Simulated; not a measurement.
# Si2Ru2Ho2, r2SCAN: a self-consistent calculation at fixed positions

Program: an electronic-structure code (development build), plane waves with its own PAW datasets. The cell is a known structure type with other elements put in, then strained and with its atoms displaced. It was generated, and needn't be a real material.

## Input

Lengths are in Å, energies in eV and positions fractional. Keys for the starting density, mixing and convergence are left out.

```yaml
crystal:
  lattice:
    - [4.094202, -0.096465, 0.080752]
    - [-0.096465, 3.995223, -0.042643]
    - [0.129072, -0.068159, 6.358078]
  atoms:
    - { symbol: Si, position: [0.275533, 0.245943, 0.175049] }
    - { symbol: Si, position: [0.75218, 0.740377, 0.832291] }
    - { symbol: Ru, position: [0.773975, 0.259209, 0.000405] }
    - { symbol: Ru, position: [0.286974, 0.738126, 0.997391] }
    - { symbol: Ho, position: [0.263762, 0.254453, 0.679802] }
    - { symbol: Ho, position: [0.761959, 0.784421, 0.320149] }
kpoints:
  mp_grid: { grid: [5, 5, 3], shift: [0.0, 0.5, 0.5] }
magnetization:
  spin_polarized: false
scf:
  occupations: { method: fermi_dirac, width: 0.0971 }
  lower_state_search: standard
hamiltonian:
  pseudopotentials: { kind: paw }
  xc: r2scan
basis:
  ecutwfc: 500
```

## Result

- Free energy: -35718.9175 eV per cell, -5953.1529 eV per atom (its zero depends on the PAW datasets)
- Energy extrapolated to zero smearing: -35718.5499 eV per cell
- Valence electrons: 82
- k-points at the start of the run: 38
- Spin: not polarised

Electrons near each atom are the smooth valence density's integral over a sphere (radii in Å: Si 1.40, Ru 1.40, Ho 1.40). The spheres may overlap, only waves up to 11 Å⁻¹ are summed, and the values aren't ionic charges.

| Atom | Electrons |
|---|---|
| Si 1 | 4.28 |
| Si 2 | 4.49 |
| Ru 3 | 15.93 |
| Ru 4 | 15.96 |
| Ho 5 | 19.07 |
| Ho 6 | 19.07 |

Long-wave Fourier components of the smooth valence density, as its integral over the cell times exp(-iG·r), in electrons:

| h k l | d, Å | Re | Im |
|---|---|---|---|
| 0 0 1 | 6.353 | 15.5 | 0.12 |
| 1 0 0 | 4.088 | -1.49 | 0.23 |
| 0 1 0 | 3.991 | 1.31 | -0.39 |
| 1 0 1 | 3.501 | 23.3 | -1.72 |
| 0 1 -1 | 3.410 | -26.0 | 3.60 |
| 1 0 -1 | 3.378 | -24.9 | 2.20 |
| 0 1 1 | 3.350 | 20.6 | -3.14 |
| 0 0 2 | 3.177 | 0.84 | 0.36 |
| 1 -1 0 | 2.926 | 10.0 | 4.58 |
| 1 1 0 | 2.791 | -9.11 | 1.90 |
| 1 -1 1 | 2.702 | -24.9 | 2.95 |
| 1 -1 -1 | 2.615 | -28.3 | 2.91 |
| 1 1 1 | 2.567 | 27.7 | -5.32 |
| 1 0 2 | 2.558 | -19.7 | 1.66 |

This state isn't known to be the ground state.
